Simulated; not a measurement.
# Mg4Sn4Sr4, a composed functional: a self-consistent calculation at fixed positions

Program: an electronic-structure code (development build), plane waves with its own PAW datasets. The cell is strained, with displaced atoms. It was generated, and needn't be a real material.

## Input

Lengths are in Å, energies in eV and positions fractional. Keys for the starting density, mixing and convergence are left out.

```yaml
crystal:
  lattice:
    - [8.000737, 0.111699, -0.049154]
    - [0.067184, 4.752609, 0.005415]
    - [-0.052579, 0.00963, 8.521905]
  atoms:
    - { symbol: Mg, position: [0.678039, 0.23217, 0.063877] }
    - { symbol: Mg, position: [0.819847, 0.749485, 0.577835] }
    - { symbol: Mg, position: [0.183383, 0.233516, 0.43892] }
    - { symbol: Mg, position: [0.359334, 0.739424, 0.956882] }
    - { symbol: Sn, position: [0.262499, 0.293067, 0.080599] }
    - { symbol: Sn, position: [0.182602, 0.758853, 0.609034] }
    - { symbol: Sn, position: [0.74413, 0.267412, 0.428694] }
    - { symbol: Sn, position: [0.717619, 0.728072, 0.901687] }
    - { symbol: Sr, position: [0.523698, 0.201617, 0.663237] }
    - { symbol: Sr, position: [0.990388, 0.760435, 0.217995] }
    - { symbol: Sr, position: [0.003173, 0.261215, 0.825937] }
    - { symbol: Sr, position: [0.483023, 0.757611, 0.332852] }
kpoints:
  mp_grid: { grid: [3, 4, 2], shift: [0.0, 0.0, 0.0] }
magnetization:
  spin_polarized: false
scf:
  occupations: { method: fermi_dirac }
  lower_state_search: "off"
hamiltonian:
  pseudopotentials: { kind: paw }
  xc: { exchange: rpw86, correlation: pbe }
basis:
  ecutwfc: 420
```

## Result

- Free energy: -46358.7757 eV per cell, -3863.2313 eV per atom (its zero depends on the PAW datasets)
- Energy extrapolated to zero smearing: -46358.7406 eV per cell
- Valence electrons: 136
- k-points at the start of the run: 14
- Spin: not polarised

Electrons near each atom are the smooth valence density's integral over a sphere (radii in Å: Mg 1.40, Sn 1.40, Sr 1.40). The spheres may overlap, only waves up to 11 Å⁻¹ are summed, and the values aren't ionic charges.

| Atom | Electrons |
|---|---|
| Mg 1 | 8.95 |
| Mg 2 | 9.09 |
| Mg 3 | 9.00 |
| Mg 4 | 9.03 |
| Sn 5 | 12.47 |
| Sn 6 | 12.43 |
| Sn 7 | 12.54 |
| Sn 8 | 12.47 |
| Sr 9 | 8.19 |
| Sr 10 | 8.06 |
| Sr 11 | 8.12 |
| Sr 12 | 8.10 |

Long-wave Fourier components of the smooth valence density, as the integral over the cell of the density times exp(-iG·r), in electrons:

| h k l | d, Å | Re | Im |
|---|---|---|---|
| 0 0 1 | 8.521 | -2.28 | 2.65 |
| 1 0 0 | 7.998 | -0.91 | 2.69 |
| 1 0 -1 | 5.868 | -5.40 | -4.48 |
| 1 0 1 | 5.796 | -12.4 | 0.01 |
| 0 1 0 | 4.751 | -1.52 | 0.68 |
| 0 0 2 | 4.261 | 24.9 | -1.24 |
| 0 1 1 | 4.154 | -16.3 | 1.11 |
| 0 1 -1 | 4.145 | 6.90 | -1.18 |
| 1 1 0 | 4.136 | -1.57 | 2.04 |
| 1 -1 0 | 4.035 | -0.69 | -1.14 |
| 2 0 0 | 3.999 | -29.1 | -9.04 |
| 1 0 -2 | 3.780 | 7.24 | 4.07 |
| 1 0 2 | 3.741 | -19.3 | -2.99 |
| 1 1 -1 | 3.727 | -8.41 | -0.71 |

This state isn't known to be the ground state.
